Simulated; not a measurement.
# Mn3ZnS, PBE: a self-consistent calculation at fixed positions

Program: an electronic-structure code (development build), plane waves with its own PAW datasets. The cell is a known structure type with other elements put in, then strained and with its atoms displaced. It was generated, and needn't be a real material.

## Input

Lengths are in Å, energies in eV and positions fractional. Keys for the starting density, mixing and convergence are left out.

```yaml
crystal:
  lattice:
    - [4.178218, -0.013278, -0.002775]
    - [-0.013278, 4.103123, 0.010661]
    - [-0.002775, 0.010661, 4.156302]
  atoms:
    - { symbol: Mn, position: [0.998868, 0.496473, 0.501971] }
    - { symbol: Mn, position: [0.479523, 0.9884, 0.492553] }
    - { symbol: Mn, position: [0.512228, 0.502755, 0.003774] }
    - { symbol: Zn, position: [0.981824, 0.968758, 0.989777] }
    - { symbol: S, position: [0.487252, 0.457126, 0.49296] }
kpoints:
  mp_grid: { grid: [4, 5, 4], shift: [0.0, 0.0, 0.5] }
magnetization:
  spin_polarized: false
scf:
  occupations: { method: fermi_dirac }
  lower_state_search: "off"
hamiltonian:
  pseudopotentials: { kind: paw }
  xc: pbe
basis:
  ecutwfc: 420
```

## Result

- Free energy: -15915.6204 eV per cell, -3183.1241 eV per atom (its zero depends on the PAW datasets)
- Energy extrapolated to zero smearing: -15915.4744 eV per cell
- Valence electrons: 63
- k-points at the start of the run: 40
- Spin: not polarised

Electrons near each atom are the smooth valence density's integral over a sphere (radii in Å: Mn 1.40, Zn 1.40, S 1.32). The spheres may overlap, only waves up to 11 Å⁻¹ are summed, and the values aren't ionic charges.

| Atom | Electrons |
|---|---|
| Mn 1 | 14.89 |
| Mn 2 | 15.08 |
| Mn 3 | 14.92 |
| Zn 4 | 11.09 |
| S 5 | 6.86 |

Long-wave Fourier components of the smooth valence density, as its integral over the cell times exp(-iG·r), in electrons:

| h k l | d, Å | Re | Im |
|---|---|---|---|
| 1 0 0 | 4.178 | -6.23 | 0.26 |
| 0 0 1 | 4.156 | -6.30 | -0.27 |
| 0 1 0 | 4.103 | -6.30 | 1.71 |
| 1 0 -1 | 2.949 | 0.54 | 1.71 |
| 1 0 1 | 2.945 | 0.30 | 4.73 |
| 1 -1 0 | 2.937 | 0.47 | -2.22 |
| 0 1 1 | 2.928 | 0.20 | 2.26 |
| 1 1 0 | 2.918 | 0.13 | 0.11 |
| 0 1 -1 | 2.912 | 0.38 | 1.69 |
| 1 -1 -1 | 2.404 | 32.2 | -0.92 |
| 1 -1 1 | 2.393 | 32.1 | 0.04 |
| 1 1 1 | 2.391 | 31.4 | 3.28 |
| 1 1 -1 | 2.385 | 31.8 | 2.37 |
| 2 0 0 | 2.089 | 30.6 | 2.57 |

This state isn't known to be the ground state.
